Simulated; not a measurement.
# La2S2F2Se, a composed functional: a self-consistent calculation at fixed positions

Program: an electronic-structure code (development build), plane waves with its own PAW datasets. The cell is a crystal's, with a point defect. It was generated, and needn't be a real material.

## Input

Lengths are in Å, energies in eV and positions fractional. Keys for the starting density, mixing and convergence are left out.

```yaml
crystal:
  lattice:
    - [4.235291, -0.014649, -0.009614]
    - [-0.014649, 4.214469, -0.000448]
    - [-0.016652, -0.000777, 7.314575]
  atoms:
    - { symbol: La, position: [0.254338, 0.266118, 0.234609] }
    - { symbol: La, position: [0.748869, 0.764492, 0.752804] }
    - { symbol: S, position: [0.246182, 0.236069, 0.660254] }
    - { symbol: S, position: [0.731498, 0.753258, 0.358374] }
    - { symbol: F, position: [0.743586, 0.23835, 0.007915] }
    - { symbol: F, position: [0.23805, 0.733278, 0.999385] }
    - { symbol: Se, position: [0.617801, 0.301983, 0.518495] }
kpoints:
  mp_grid: { grid: [4, 4, 3], shift: [0.5, 0.5, 0.0] }
magnetization:
  spin_polarized: false
scf:
  occupations: { method: fermi_dirac, width: 0.1031 }
  lower_state_search: "off"
hamiltonian:
  pseudopotentials: { kind: paw }
  xc: { exchange: { b88: 0.32, rpbe: 0.68 }, correlation: pbe }
basis:
  ecutwfc: 420
```

## Result

- Free energy: -21443.2410 eV per cell, -3063.3201 eV per atom (its zero depends on the PAW datasets)
- Energy extrapolated to zero smearing: -21443.2298 eV per cell
- Valence electrons: 64
- k-points at the start of the run: 24
- Spin: not polarised

Electrons near each atom are the smooth valence density's integral over a sphere (radii in Å: La 1.40, S 1.32, F 0.96, Se 1.40). The spheres may overlap, only waves up to 11 Å⁻¹ are summed, and the values aren't ionic charges.

| Atom | Electrons |
|---|---|
| La 1 | 8.24 |
| La 2 | 8.30 |
| S 3 | 5.93 |
| S 4 | 5.54 |
| F 5 | 6.68 |
| F 6 | 6.68 |
| Se 7 | 16.18 |

Long-wave Fourier components of the smooth valence density, as its integral over the cell times exp(-iG·r), in electrons:

| h k l | d, Å | Re | Im |
|---|---|---|---|
| 0 0 1 | 7.314 | -6.35 | 1.79 |
| 1 0 0 | 4.235 | -9.98 | 8.92 |
| 0 1 0 | 4.214 | -3.96 | -12.2 |
| 1 0 -1 | 3.672 | 15.0 | -8.49 |
| 1 0 1 | 3.658 | 3.73 | -9.47 |
| 0 0 2 | 3.657 | 10.9 | -3.99 |
| 0 1 -1 | 3.652 | 7.36 | 9.88 |
| 0 1 1 | 3.651 | -0.54 | 11.4 |
| 1 -1 0 | 2.998 | -1.98 | -8.81 |
| 1 1 0 | 2.977 | 7.25 | 7.22 |
| 1 -1 -1 | 2.777 | -10.2 | 9.82 |
| 1 0 -2 | 2.774 | -4.30 | 5.82 |
| 1 -1 1 | 2.771 | -7.40 | 9.60 |
| 0 1 -2 | 2.763 | 4.38 | -9.73 |

This state isn't known to be the ground state.
